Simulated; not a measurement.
# S5Co2Na5, a composed functional: a self-consistent calculation at fixed positions

Program: an electronic-structure code (development build), plane waves with its own PAW datasets. The cell is disordered. It was generated, and needn't be a real material.

## Input

Lengths are in Å, energies in eV and positions fractional. Keys for the starting density, mixing and convergence are left out.

```yaml
crystal:
  lattice:
    - [7.321336, -0.251777, 0.884879]
    - [0.830532, 5.293947, -1.529116]
    - [-0.004146, 0.409494, 6.686928]
  atoms:
    - { symbol: S, position: [0.648216, 0.31086, 0.347649] }
    - { symbol: S, position: [0.048004, 0.629223, 0.196553] }
    - { symbol: S, position: [0.01878, 0.206924, 0.022482] }
    - { symbol: S, position: [0.104487, 0.99921, 0.660815] }
    - { symbol: Co, position: [0.685603, 0.107355, 0.95933] }
    - { symbol: Co, position: [0.409341, 0.721329, 0.549893] }
    - { symbol: S, position: [0.162991, 0.701261, 0.864192] }
    - { symbol: Na, position: [0.409152, 0.269802, 0.715224] }
    - { symbol: Na, position: [0.88822, 0.443121, 0.683892] }
    - { symbol: Na, position: [0.772078, 0.907016, 0.503399] }
    - { symbol: Na, position: [0.606067, 0.652094, 0.097715] }
    - { symbol: Na, position: [0.267015, 0.070767, 0.279131] }
kpoints:
  mp_grid: { grid: [3, 4, 3], shift: [0.0, 0.5, 0.5] }
magnetization:
  spin_polarized: false
scf:
  occupations: { method: gaussian, width: 0.0447 }
  lower_state_search: "off"
hamiltonian:
  pseudopotentials: { kind: paw }
  xc: { exchange: r2scan, correlation: pbesol }
basis:
  ecutwfc: 500
```

## Result

- Free energy: -22263.8017 eV per cell, -1855.3168 eV per atom (its zero depends on the PAW datasets)
- Energy extrapolated to zero smearing: -22263.7974 eV per cell
- Valence electrons: 109
- k-points at the start of the run: 18
- Spin: not polarised

Electrons near each atom are the smooth valence density's integral over a sphere (radii in Å: S 1.32, Co 1.39, Na 1.40). The spheres may overlap, only waves up to 11 Å⁻¹ are summed, and the values aren't ionic charges.

| Atom | Electrons |
|---|---|
| S 1 | 5.23 |
| S 2 | 5.19 |
| S 3 | 5.14 |
| S 4 | 5.31 |
| Co 5 | 16.08 |
| Co 6 | 16.07 |
| S 7 | 5.23 |
| Na 8 | 8.31 |
| Na 9 | 8.23 |
| Na 10 | 8.31 |
| Na 11 | 8.24 |
| Na 12 | 8.21 |

Long-wave Fourier components of the smooth valence density, as its integral over the cell times exp(-iG·r), in electrons:

| h k l | d, Å | Re | Im |
|---|---|---|---|
| 1 0 0 | 7.283 | -12.8 | 6.49 |
| 0 0 1 | 6.478 | -3.53 | 10.2 |
| 0 1 0 | 5.407 | 9.56 | 1.28 |
| 1 0 1 | 5.212 | 7.20 | 13.8 |
| 0 1 -1 | 4.713 | -0.48 | -13.9 |
| 1 1 0 | 4.593 | 8.44 | -2.09 |
| 1 0 -1 | 4.538 | 5.91 | 13.3 |
| 1 -1 0 | 4.127 | -10.7 | 7.43 |
| 1 -1 1 | 3.964 | -12.4 | -9.59 |
| 1 1 -1 | 3.950 | 6.15 | 8.49 |
| 0 1 1 | 3.752 | 7.62 | -19.2 |
| 2 0 0 | 3.641 | -7.23 | 0.04 |
| 1 1 1 | 3.572 | -9.64 | 16.0 |
| 2 0 1 | 3.381 | -19.0 | -25.9 |

This state isn't known to be the ground state.
